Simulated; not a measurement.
# Se4Cu2O10, LDA: a self-consistent calculation at fixed positions

Program: an electronic-structure code (development build), plane waves with its own PAW datasets. The cell is a slab in vacuum. It was generated, and needn't be a real material.

## Input

Lengths are in Å, energies in eV and positions fractional. Keys for the starting density, mixing and convergence are left out.

```yaml
crystal:
  lattice:
    - [6.687603, 0.0, 0.0]
    - [-2.152443, 8.295407, 0.0]
    - [0.0, 0.0, 13.887904]
  atoms:
    - { symbol: Se, position: [0.392085, 0.126829, 0.052132] }
    - { symbol: Se, position: [0.020715, 0.30634, 0.015939] }
    - { symbol: Se, position: [0.408358, 0.720474, 0.122966] }
    - { symbol: Se, position: [0.767699, 0.531008, 0.157449] }
    - { symbol: Cu, position: [0.227312, 0.303006, 0.225916] }
    - { symbol: Cu, position: [0.893399, 0.919972, 0.087788] }
    - { symbol: O, position: [0.93374, 0.012632, 0.264187] }
    - { symbol: O, position: [0.517043, 0.585833, 0.192705] }
    - { symbol: O, position: [0.409351, 0.208564, 0.153955] }
    - { symbol: O, position: [0.876211, 0.131336, 0.033331] }
    - { symbol: O, position: [0.382822, 0.641698, 0.019913] }
    - { symbol: O, position: [0.920669, 0.716407, 0.13917] }
    - { symbol: O, position: [0.193137, 0.955744, 0.063535] }
    - { symbol: O, position: [0.086487, 0.378913, 0.125012] }
    - { symbol: O, position: [0.605949, 0.892161, 0.107873] }
    - { symbol: O, position: [0.70377, 0.469509, 0.045941] }
kpoints:
  mp_grid: { grid: [3, 2, 1], shift: [0.0, 0.0, 0.0] }
magnetization:
  spin_polarized: false
scf:
  occupations: { method: fermi_dirac }
  lower_state_search: "off"
hamiltonian:
  pseudopotentials: { kind: paw }
  xc: lda
basis:
  ecutwfc: 420
```

## Result

- Free energy: -40172.8021 eV per cell, -2510.8001 eV per atom (its zero depends on the PAW datasets)
- Energy extrapolated to zero smearing: -40172.5530 eV per cell
- Valence electrons: 162
- k-points at the start of the run: 4
- Spin: not polarised

Electrons near each atom are the smooth valence density's integral over a sphere (radii in Å: Se 1.40, Cu 1.40, O 0.95). The spheres may overlap, only waves up to 11 Å⁻¹ are summed, and the values aren't ionic charges.

| Atom | Electrons |
|---|---|
| Se 1 | 16.41 |
| Se 2 | 16.58 |
| Se 3 | 16.91 |
| Se 4 | 16.46 |
| Cu 5 | 18.48 |
| Cu 6 | 18.84 |
| O 7 | 5.16 |
| O 8 | 5.67 |
| O 9 | 5.85 |
| O 10 | 5.81 |
| O 11 | 5.77 |
| O 12 | 5.71 |
| O 13 | 5.65 |
| O 14 | 5.76 |
| O 15 | 5.67 |
| O 16 | 5.67 |

Long-wave Fourier components of the smooth valence density, as its integral over the cell times exp(-iG·r), in electrons:

| h k l | d, Å | Re | Im |
|---|---|---|---|
| 0 0 1 | 13.888 | 109 | -93.5 |
| 0 1 0 | 8.295 | -0.43 | -12.2 |
| 0 1 1 | 7.122 | 2.27 | 1.67 |
| 0 1 -1 | 7.122 | 8.44 | -10.7 |
| 0 0 2 | 6.944 | 19.2 | -96.5 |
| 1 0 0 | 6.473 | 9.29 | -7.38 |
| 1 -1 0 | 5.868 | 35.0 | 14.8 |
| 1 0 1 | 5.867 | 0.23 | -2.06 |
| 1 0 -1 | 5.867 | 11.5 | 1.41 |
| 1 -1 1 | 5.405 | 16.4 | -22.8 |
| 1 -1 -1 | 5.405 | 5.72 | 39.2 |
| 0 1 2 | 5.325 | 29.3 | -0.68 |
| 0 1 -2 | 5.325 | 6.56 | -1.62 |
| 1 0 2 | 4.735 | 9.78 | 9.57 |

This state isn't known to be the ground state.
